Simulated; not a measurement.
# O10Na2V4, PBE +U: a self-consistent calculation at fixed positions

Program: an electronic-structure code (development build), plane waves with its own PAW datasets. The cell matches entry 1521530 of the Crystallography Open Database, at 0.977 times its volume per atom.

## Input

Lengths are in Å, energies in eV and positions fractional. Keys for the starting density, mixing and convergence are left out.

```yaml
crystal:
  lattice:
    - [11.20828616, 0.0, 0.0]
    - [0.0, 3.58624279, 0.0]
    - [0.0, 0.0, 4.64748094]
  atoms:
    - { symbol: O, position: [0.25, 0.25, 0.987] }
    - { symbol: O, position: [0.75, 0.75, 0.013] }
    - { symbol: O, position: [0.9259, 0.25, 0.014] }
    - { symbol: O, position: [0.5741, 0.25, 0.014] }
    - { symbol: O, position: [0.4259, 0.75, 0.986] }
    - { symbol: O, position: [0.0741, 0.75, 0.986] }
    - { symbol: Na, position: [0.75, 0.25, 0.36] }
    - { symbol: Na, position: [0.25, 0.75, 0.64] }
    - { symbol: V, position: [0.0983, 0.25, 0.1111], spin: 2.0 }
    - { symbol: V, position: [0.4017, 0.25, 0.1111], spin: -2.0 }
    - { symbol: V, position: [0.5983, 0.75, 0.8889], spin: 2.0 }
    - { symbol: V, position: [0.9017, 0.75, 0.8889], spin: -2.0 }
    - { symbol: O, position: [0.1116, 0.25, 0.458] }
    - { symbol: O, position: [0.3884, 0.25, 0.458] }
    - { symbol: O, position: [0.6116, 0.75, 0.542] }
    - { symbol: O, position: [0.8884, 0.75, 0.542] }
kpoints:
  mp_grid: { grid: [2, 5, 4], shift: [0.5, 0.5, 0.0] }
magnetization:
  spin_polarized: true
scf:
  occupations: { method: fermi_dirac }
hamiltonian:
  pseudopotentials: { kind: paw }
  xc: pbe
  hubbard:
    projectors: all-electron-ortho-atomic
    sites: [{ species: V, l: d, u_eff: 3.61 }]
basis:
  ecutwfc: 420
```

## Result

- Free energy: -20294.6020 eV per cell, -1268.4126 eV per atom (its zero depends on the PAW datasets)
- Energy extrapolated to zero smearing: -20294.5847 eV per cell
- Valence electrons: 130
- k-points at the start of the run: 9
- Spin: collinear
- Total spin moment of the cell: about -2.0 μB

Electrons near each atom are the smooth valence density's integral over a sphere (radii in Å: O 0.95, Na 1.40, V 1.40). The spheres may overlap, only waves up to 11 Å⁻¹ are summed, and the values aren't ionic charges. The spin moments are the program's own, from other spheres that don't overlap.

| Atom | Electrons | Spin moment, μB |
|---|---|---|
| O 1 | 5.79 | 0.15 |
| O 2 | 5.79 | 0.15 |
| O 3 | 5.80 | 0.02 |
| O 4 | 5.80 | 0.02 |
| O 5 | 5.80 | 0.02 |
| O 6 | 5.80 | 0.02 |
| Na 7 | 8.34 | 0.00 |
| Na 8 | 8.34 | 0.00 |
| V 9 | 14.17 | -0.44 |
| V 10 | 14.17 | -0.44 |
| V 11 | 14.17 | -0.44 |
| V 12 | 14.17 | -0.44 |
| O 13 | 5.73 | 0.06 |
| O 14 | 5.73 | 0.06 |
| O 15 | 5.73 | 0.06 |
| O 16 | 5.73 | 0.06 |

Long-wave Fourier components of the smooth valence density, as its integral over the cell times exp(-iG·r), in electrons:

| h k l | d, Å | Re | Im |
|---|---|---|---|
| 2 0 0 | 5.604 | 4.40 | 0.00 |
| 0 0 1 | 4.647 | 33.1 | 0.00 |
| 1 0 1 | 4.293 | -5.09 | 0.00 |
| 1 0 -1 | 4.293 | 5.09 | 0.00 |
| 2 0 1 | 3.577 | 16.8 | 0.00 |
| 2 0 -1 | 3.577 | 16.8 | 0.00 |
| 1 1 0 | 3.416 | -20.0 | 0.00 |
| 1 -1 0 | 3.416 | 20.0 | 0.00 |
| 3 0 1 | 2.912 | -33.2 | 0.00 |
| 3 0 -1 | 2.912 | 33.2 | 0.00 |
| 0 1 1 | 2.839 | -35.8 | 0.00 |
| 0 1 -1 | 2.839 | 35.8 | 0.00 |
| 4 0 0 | 2.802 | -23.8 | 0.00 |
| 1 1 1 | 2.752 | -12.1 | 0.00 |

This state isn't known to be the ground state.
